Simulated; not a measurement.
# Al3Au3P2, B3LYP: a self-consistent calculation at fixed positions

Program: an electronic-structure code (development build), plane waves with its own PAW datasets. The cell is a known structure type with other elements put in, at an estimated volume. It was generated, and needn't be a real material.

## Input

Lengths are in Å, energies in eV and positions fractional. Keys for the starting density, mixing and convergence are left out.

```yaml
crystal:
  lattice:
    - [5.163137, 0.0, 0.0]
    - [-2.581568, 4.471411, 0.0]
    - [-2.581568, 1.49047, 5.975618]
  atoms:
    - { symbol: Al, position: [0.5, 0.5, 0.5] }
    - { symbol: Au, position: [0.5, 0.0, 0.0] }
    - { symbol: Au, position: [0.0, 0.5, 0.0] }
    - { symbol: Au, position: [0.5, 0.5, 0.0] }
    - { symbol: P, position: [0.2423, 0.7577, 0.7269] }
    - { symbol: P, position: [0.7577, 0.2423, 0.2731] }
    - { symbol: Al, position: [0.0807, 0.9193, 0.2421] }
    - { symbol: Al, position: [0.9193, 0.0807, 0.7579] }
kpoints:
  mp_grid: { grid: [3, 3, 2], shift: [0, 0, 0] }
magnetization:
  spin_polarized: false
scf:
  occupations: { method: fermi_dirac }
hamiltonian:
  pseudopotentials: { kind: paw }
  xc: b3lyp
basis:
  ecutwfc: 420
```

## Result

The hybrid ran on the mesh above. Its free energy and density were then corrected to a 4×4×3 mesh, by adding the change that a BLYP run showed between the two meshes.

- Free energy: -42626.6593 eV per cell, -5328.3324 eV per atom (its zero depends on the PAW datasets)
- Valence electrons: 76
- k-points at the start of the run: 8
- Spin: not polarised

Electrons near each atom are the smooth valence density's integral over a sphere (radii in Å: Al 1.40, Au 1.40, P 1.39). The spheres may overlap, only waves up to 11 Å⁻¹ are summed, and the values aren't ionic charges.

| Atom | Electrons |
|---|---|
| Al 1 | 1.72 |
| Au 2 | 18.63 |
| Au 3 | 18.63 |
| Au 4 | 18.63 |
| P 5 | 5.42 |
| P 6 | 5.42 |
| Al 7 | 1.87 |
| Al 8 | 1.87 |

Long-wave Fourier components of the smooth valence density, as its integral over the cell times exp(-iG·r), in electrons:

| h k l | d, Å | Re | Im |
|---|---|---|---|
| 0 0 1 | 5.976 | 46.9 | 0.00 |
| 0 1 0 | 4.338 | -13.6 | 0.00 |
| 1 0 0 | 4.338 | -13.6 | 0.00 |
| 1 -1 -1 | 4.338 | -13.6 | 0.00 |
| 0 1 1 | 4.001 | -17.6 | 0.00 |
| 1 -1 0 | 4.001 | -17.6 | 0.00 |
| 1 0 -1 | 4.001 | -17.6 | 0.00 |
| 1 0 1 | 3.165 | -8.17 | 0.00 |
| 1 -1 -2 | 3.165 | -8.17 | 0.00 |
| 0 1 -1 | 3.165 | -8.17 | 0.00 |
| 0 0 2 | 2.988 | 31.2 | 0.00 |
| 0 1 2 | 2.797 | -10.9 | 0.00 |
| 1 0 -2 | 2.797 | -10.9 | 0.00 |
| 1 -1 1 | 2.797 | -10.9 | 0.00 |

This state isn't known to be the ground state.
